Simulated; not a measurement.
# In2Cs2Ba3, PBE: a self-consistent calculation at fixed positions

Program: an electronic-structure code (development build), plane waves with its own PAW datasets. The cell is a known structure type with other elements put in, at an estimated volume. It was generated, and needn't be a real material.

## Input

Lengths are in Å, energies in eV and positions fractional. Keys for the starting density, mixing and convergence are left out.

```yaml
crystal:
  lattice:
    - [0.0, 0.0, 5.65443]
    - [4.966817, 0.0, 0.0]
    - [2.483408, 11.154255, -2.827215]
  atoms:
    - { symbol: In, position: [0.4378, 0.0622, 0.8756] }
    - { symbol: In, position: [0.5622, 0.9378, 0.1244] }
    - { symbol: Cs, position: [0.3629, 0.6371, 0.7258] }
    - { symbol: Cs, position: [0.6371, 0.3629, 0.2742] }
    - { symbol: Ba, position: [0.0, 0.5, 0.0] }
    - { symbol: Ba, position: [0.1829, 0.8171, 0.3658] }
    - { symbol: Ba, position: [0.8171, 0.1829, 0.6342] }
kpoints:
  mp_grid: { grid: [4, 4, 2], shift: [0.0, 0.5, 0.0] }
magnetization:
  spin_polarized: false
scf:
  occupations: { method: cold, width: 0.0122 }
  lower_state_search: "off"
hamiltonian:
  pseudopotentials: { kind: paw }
  xc: pbe
basis:
  ecutwfc: 420
```

## Result

- Free energy: -40383.3105 eV per cell, -5769.0444 eV per atom (its zero depends on the PAW datasets)
- Energy extrapolated to zero smearing: -40383.3104 eV per cell
- Valence electrons: 74
- k-points at the start of the run: 16
- Spin: not polarised

Electrons near each atom are the smooth valence density's integral over a sphere (radii in Å: In 1.40, Cs 1.40, Ba 1.40). The spheres may overlap, only waves up to 11 Å⁻¹ are summed, and the values aren't ionic charges.

| Atom | Electrons |
|---|---|
| In 1 | 11.54 |
| In 2 | 11.54 |
| Cs 3 | 6.77 |
| Cs 4 | 6.77 |
| Ba 5 | 7.32 |
| Ba 6 | 7.34 |
| Ba 7 | 7.34 |

Long-wave Fourier components of the smooth valence density, as its integral over the cell times exp(-iG·r), in electrons:

| h k l | d, Å | Re | Im |
|---|---|---|---|
| 0 0 1 | 11.154 | 12.2 | 0.00 |
| 0 0 2 | 5.577 | -6.38 | 0.00 |
| 1 0 0 | 5.481 | -15.7 | 0.00 |
| 1 0 -1 | 5.481 | -15.7 | 0.00 |
| 0 1 0 | 4.848 | 10.8 | 0.00 |
| 0 1 1 | 4.848 | 10.8 | 0.00 |
| 1 0 1 | 4.501 | -4.07 | 0.00 |
| 1 0 -2 | 4.501 | -4.10 | 0.00 |
| 1 1 0 | 3.732 | -4.78 | 0.00 |
| 1 -1 -1 | 3.732 | -4.79 | 0.00 |
| 0 0 3 | 3.718 | 3.41 | 0.00 |
| 1 1 1 | 3.539 | -23.4 | 0.00 |
| 1 1 -1 | 3.539 | -23.4 | 0.00 |
| 1 -1 0 | 3.539 | -23.4 | 0.00 |

This state isn't known to be the ground state.
